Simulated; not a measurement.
# La2Zn2AlC, PBE: a self-consistent calculation at fixed positions

Program: an electronic-structure code (development build), plane waves with its own PAW datasets. The cell is a known structure type with other elements put in, at an estimated volume. It was generated, and needn't be a real material.

## Input

Lengths are in Å, energies in eV and positions fractional. Keys for the starting density, mixing and convergence are left out.

```yaml
crystal:
  lattice:
    - [-2.138627, 3.126133, 4.6467]
    - [4.277254, 0.0, 0.0]
    - [2.138627, 3.126133, -4.6467]
  atoms:
    - { symbol: La, position: [0.18923, 0.68923, 0.81077] }
    - { symbol: La, position: [0.81077, 0.31077, 0.18923] }
    - { symbol: Zn, position: [0.29332, 0.0, 0.29332] }
    - { symbol: Zn, position: [0.70668, 0.0, 0.70668] }
    - { symbol: Al, position: [0.5, 0.5, 0.5] }
    - { symbol: C, position: [0.0, 0.0, 0.0] }
kpoints:
  mp_grid: { grid: [4, 5, 4], shift: [0.0, 0.5, 0.0] }
magnetization:
  spin_polarized: false
scf:
  occupations: { method: gaussian, width: 0.0317 }
  lower_state_search: "off"
hamiltonian:
  pseudopotentials: { kind: paw }
  xc: pbe
basis:
  ecutwfc: 420
```

## Result

- Free energy: -19927.0563 eV per cell, -3321.1761 eV per atom (its zero depends on the PAW datasets)
- Energy extrapolated to zero smearing: -19927.0542 eV per cell
- Valence electrons: 53
- k-points at the start of the run: 27
- Spin: not polarised

Electrons near each atom are the smooth valence density's integral over a sphere (radii in Å: La 1.40, Zn 1.40, Al 1.40, C 1.06). The spheres may overlap, only waves up to 11 Å⁻¹ are summed, and the values aren't ionic charges.

| Atom | Electrons |
|---|---|
| La 1 | 8.21 |
| La 2 | 8.21 |
| Zn 3 | 11.88 |
| Zn 4 | 11.88 |
| Al 5 | 2.21 |
| C 6 | 3.83 |

Long-wave Fourier components of the smooth valence density, as its integral over the cell times exp(-iG·r), in electrons:

| h k l | d, Å | Re | Im |
|---|---|---|---|
| 0 0 1 | 5.188 | 1.60 | 0.00 |
| 1 0 0 | 5.188 | 1.60 | 0.00 |
| 1 0 -1 | 4.647 | 15.3 | 0.00 |
| 0 1 0 | 3.885 | 16.6 | 0.00 |
| 1 -1 -1 | 3.885 | 16.6 | 0.00 |
| 0 1 1 | 3.530 | -11.4 | 0.00 |
| 1 -1 0 | 3.530 | -11.4 | 0.00 |
| 1 0 1 | 3.126 | -2.94 | 0.00 |
| 0 1 -1 | 2.811 | 3.31 | 0.00 |
| 1 -1 -2 | 2.811 | 3.31 | 0.00 |
| 1 1 0 | 2.811 | 3.31 | 0.00 |
| 2 -1 -1 | 2.811 | 3.31 | 0.00 |
| 1 0 -2 | 2.776 | -8.72 | 0.00 |
| 2 0 -1 | 2.776 | -8.72 | 0.00 |

This state isn't known to be the ground state.
